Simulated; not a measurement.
# In2Sb4S8Br2, a composed functional: a self-consistent calculation at fixed positions

Program: an electronic-structure code (development build), plane waves with its own PAW datasets. The cell matches entry 4001460 of the Crystallography Open Database, at 0.983 times its volume per atom.

## Input

Lengths are in Å, energies in eV and positions fractional. Keys for the starting density, mixing and convergence are left out.

```yaml
crystal:
  lattice:
    - [10.03058839, 1.92240102, 0.0]
    - [10.03058839, -1.92240102, 0.0]
    - [5.64341772, 0.0, -10.12674324]
  atoms:
    - { symbol: In, position: [0.33668, 0.33668, 0.43378] }
    - { symbol: In, position: [0.66332, 0.66332, 0.56622] }
    - { symbol: Sb, position: [0.04659, 0.04659, 0.2169] }
    - { symbol: Sb, position: [0.95341, 0.95341, 0.7831] }
    - { symbol: Sb, position: [0.70494, 0.70494, 0.90304] }
    - { symbol: Sb, position: [0.29506, 0.29506, 0.09696] }
    - { symbol: S, position: [0.2123, 0.2123, 0.6518] }
    - { symbol: S, position: [0.7877, 0.7877, 0.3482] }
    - { symbol: S, position: [0.3195, 0.3195, 0.8685] }
    - { symbol: S, position: [0.6805, 0.6805, 0.1315] }
    - { symbol: S, position: [0.1013, 0.1013, 0.9753] }
    - { symbol: S, position: [0.8987, 0.8987, 0.0247] }
    - { symbol: S, position: [0.4634, 0.4634, 0.2122] }
    - { symbol: S, position: [0.5366, 0.5366, 0.7878] }
    - { symbol: Br, position: [0.89602, 0.89602, 0.53472] }
    - { symbol: Br, position: [0.10398, 0.10398, 0.46528] }
kpoints:
  mp_grid: { grid: [5, 5, 2], shift: [0.5, 0.5, 0.5] }
magnetization:
  spin_polarized: false
scf:
  occupations: { method: fermi_dirac, width: 0.0252 }
  lower_state_search: "off"
hamiltonian:
  pseudopotentials: { kind: paw }
  xc: { exchange: { slater: 0.44, rpw86: 0.56 }, correlation: pbesol }
basis:
  ecutwfc: 420
```

## Result

- Free energy: -49461.5724 eV per cell, -3091.3483 eV per atom (its zero depends on the PAW datasets)
- Energy extrapolated to zero smearing: -49461.5724 eV per cell
- Valence electrons: 148
- k-points at the start of the run: 15
- Spin: not polarised

Electrons near each atom are the smooth valence density's integral over a sphere (radii in Å: In 1.40, Sb 1.40, S 1.32, Br 1.40). The spheres may overlap, only waves up to 11 Å⁻¹ are summed, and the values aren't ionic charges.

| Atom | Electrons |
|---|---|
| In 1 | 11.47 |
| In 2 | 11.47 |
| Sb 3 | 12.99 |
| Sb 4 | 12.99 |
| Sb 5 | 12.96 |
| Sb 6 | 12.96 |
| S 7 | 5.31 |
| S 8 | 5.31 |
| S 9 | 5.30 |
| S 10 | 5.30 |
| S 11 | 5.29 |
| S 12 | 5.29 |
| S 13 | 5.28 |
| S 14 | 5.28 |
| Br 15 | 6.04 |
| Br 16 | 6.04 |

Long-wave Fourier components of the smooth valence density, as its integral over the cell times exp(-iG·r), in electrons:

| h k l | d, Å | Re | Im |
|---|---|---|---|
| 0 0 1 | 10.127 | 8.66 | 0.00 |
| 1 1 1 | 9.204 | 2.63 | 0.00 |
| 1 1 0 | 8.762 | -11.9 | 0.00 |
| 1 1 2 | 5.765 | -41.4 | 0.00 |
| 1 1 -1 | 5.443 | -4.23 | 0.00 |
| 0 0 2 | 5.063 | 6.51 | 0.00 |
| 2 2 1 | 5.006 | -14.0 | 0.00 |
| 2 2 2 | 4.602 | -27.1 | 0.00 |
| 2 2 0 | 4.381 | 0.87 | 0.00 |
| 1 1 3 | 3.838 | 19.1 | 0.00 |
| 0 1 0 | 3.756 | 8.60 | 0.00 |
| 1 0 0 | 3.756 | 8.60 | 0.00 |
| 1 1 -2 | 3.677 | -18.6 | 0.00 |
| 2 2 3 | 3.675 | -19.5 | 0.00 |

This state isn't known to be the ground state.
